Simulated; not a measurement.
# Sr2N4H8, a composed functional: a self-consistent calculation at fixed positions

Program: an electronic-structure code (development build), plane waves with its own PAW datasets. The cell is strained, with displaced atoms. It was generated, and needn't be a real material.

## Input

Lengths are in Å, energies in eV and positions fractional. Keys for the starting density, mixing and convergence are left out.

```yaml
crystal:
  lattice:
    - [-0.040115, 5.413023, -0.015079]
    - [5.443284, -0.040115, -0.083281]
    - [2.784926, 2.701544, -5.50189]
  atoms:
    - { symbol: Sr, position: [0.98791, 0.997524, 0.001835] }
    - { symbol: Sr, position: [0.734907, 0.234442, 0.502303] }
    - { symbol: "N", position: [0.231315, 0.237024, 0.533608] }
    - { symbol: "N", position: [0.981885, 0.463833, 0.025919] }
    - { symbol: "N", position: [0.496323, 0.001588, 0.98435] }
    - { symbol: "N", position: [0.764954, 0.737682, 0.489275] }
    - { symbol: H, position: [0.857243, 0.68199, 0.610614] }
    - { symbol: H, position: [0.441563, 0.790341, 0.107459] }
    - { symbol: H, position: [0.54149, 0.69427, 0.607836] }
    - { symbol: H, position: [0.465065, 0.101667, 0.095169] }
    - { symbol: H, position: [0.888106, 0.54004, 0.897713] }
    - { symbol: H, position: [0.300403, 0.123695, 0.415651] }
    - { symbol: H, position: [0.201785, 0.549058, 0.894673] }
    - { symbol: H, position: [0.302922, 0.45457, 0.399553] }
kpoints:
  mp_grid: { grid: [4, 4, 4], shift: [0.5, 0.0, 0.0] }
magnetization:
  spin_polarized: false
scf:
  occupations: { method: fermi_dirac, width: 0.0422 }
  lower_state_search: "off"
hamiltonian:
  pseudopotentials: { kind: paw }
  xc: { exchange: r2scan, correlation: pbesol }
basis:
  ecutwfc: 500
```

## Result

- Free energy: -8804.9626 eV per cell, -628.9259 eV per atom (its zero depends on the PAW datasets)
- Energy extrapolated to zero smearing: -8804.9626 eV per cell
- Valence electrons: 48
- k-points at the start of the run: 32
- Spin: not polarised

Electrons near each atom are the smooth valence density's integral over a sphere (radii in Å: Sr 1.40, N 1.02, H 0.66). The spheres may overlap, only waves up to 11 Å⁻¹ are summed, and the values aren't ionic charges.

| Atom | Electrons |
|---|---|
| Sr 1 | 8.06 |
| Sr 2 | 8.05 |
| N 3 | 5.09 |
| N 4 | 5.11 |
| N 5 | 5.22 |
| N 6 | 5.14 |
| H 7 | 0.90 |
| H 8 | 0.94 |
| H 9 | 0.84 |
| H 10 | 0.90 |
| H 11 | 0.83 |
| H 12 | 0.77 |
| H 13 | 0.85 |
| H 14 | 0.87 |

Long-wave Fourier components of the smooth valence density, as its integral over the cell times exp(-iG·r), in electrons:

| h k l | d, Å | Re | Im |
|---|---|---|---|
| 0 0 1 | 5.451 | 0.03 | 0.56 |
| 0 1 1 | 4.929 | 6.60 | 5.81 |
| 1 0 1 | 4.859 | 6.66 | -5.99 |
| 1 0 0 | 4.837 | 6.00 | 6.74 |
| 0 1 0 | 4.810 | 6.52 | -6.68 |
| 1 -1 0 | 3.866 | -0.24 | 0.07 |
| 1 1 1 | 3.809 | 0.18 | -1.67 |
| 1 -1 -1 | 3.180 | -6.98 | 0.48 |
| 1 1 2 | 3.160 | -6.99 | 0.68 |
| 1 -1 1 | 3.128 | -6.76 | 1.86 |
| 1 1 0 | 3.085 | -6.75 | -0.69 |
| 0 1 2 | 3.066 | 4.44 | -4.94 |
| 1 0 2 | 3.025 | 4.21 | 4.66 |
| 1 0 -1 | 3.009 | 4.45 | -4.17 |

This state isn't known to be the ground state.
